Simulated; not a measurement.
# Cu2S2, a composed functional: a self-consistent calculation at fixed positions

Program: an electronic-structure code (development build), plane waves with its own PAW datasets. The cell is a known structure type with other elements put in, at an estimated volume. It was generated, and needn't be a real material.

## Input

Lengths are in Å, energies in eV and positions fractional. Keys for the starting density, mixing and convergence are left out.

```yaml
crystal:
  lattice:
    - [3.20583289, 0.0, 0.0]
    - [-1.60291595, 2.77633594, 0.0]
    - [0.0, 0.0, 6.27571902]
  atoms:
    - { symbol: Cu, position: [0.3333, 0.6667, 0.25], spin: 1.0 }
    - { symbol: Cu, position: [0.6666, 0.3333, 0.75], spin: -1.0 }
    - { symbol: S, position: [0.0, 0.0, 0.0] }
    - { symbol: S, position: [0.0, 0.0, 0.5] }
kpoints:
  mp_grid: { grid: [4, 4, 2], shift: [0, 0, 0] }
magnetization:
  spin_polarized: true
scf:
  occupations: { method: methfessel_paxton, width: 0.2555 }
hamiltonian:
  pseudopotentials: { kind: paw }
  xc: { exchange: pbe, correlation: pbe, exx: { coeff: 0.166 } }
basis:
  ecutwfc: 420
```

## Result

The hybrid ran on the mesh above. Its free energy and density were then corrected to a 6×6×3 mesh, by adding the change that a PBE run showed between the two meshes.

- Free energy: -15053.5296 eV per cell, -3763.3824 eV per atom (its zero depends on the PAW datasets)
- Valence electrons: 50
- k-points at the start of the run: 20
- Spin: collinear
- Total spin moment of the cell: about -0.4 μB

Electrons near each atom are the smooth valence density's integral over a sphere (radii in Å: Cu 1.40, S 1.32). The spheres may overlap, only waves up to 11 Å⁻¹ are summed, and the values aren't ionic charges. The spin moments are the program's own, from other spheres that don't overlap.

| Atom | Electrons | Spin moment, μB |
|---|---|---|
| Cu 1 | 18.71 | -0.05 |
| Cu 2 | 18.71 | -0.05 |
| S 3 | 5.39 | -0.12 |
| S 4 | 5.39 | -0.12 |

Long-wave Fourier components of the smooth valence density, as its integral over the cell times exp(-iG·r), in electrons:

| h k l | d, Å | Re | Im |
|---|---|---|---|
| 0 0 2 | 3.138 | -24.1 | 0.00 |
| 0 1 0 | 2.776 | -9.57 | 0.00 |
| 1 0 0 | 2.776 | -9.58 | 0.00 |
| 1 -1 0 | 2.776 | -9.58 | 0.00 |
| 0 1 1 | 2.539 | 23.2 | 0.00 |
| 0 1 -1 | 2.539 | -23.2 | 0.00 |
| 1 0 1 | 2.539 | -23.2 | -0.01 |
| 1 0 -1 | 2.539 | 23.2 | 0.01 |
| 1 -1 1 | 2.539 | 23.2 | 0.01 |
| 1 -1 -1 | 2.539 | -23.2 | -0.01 |
| 0 1 2 | 2.079 | 13.6 | 0.00 |
| 0 1 -2 | 2.079 | 13.6 | 0.00 |
| 1 0 2 | 2.079 | 13.6 | 0.00 |
| 1 0 -2 | 2.079 | 13.6 | 0.00 |

This state isn't known to be the ground state.
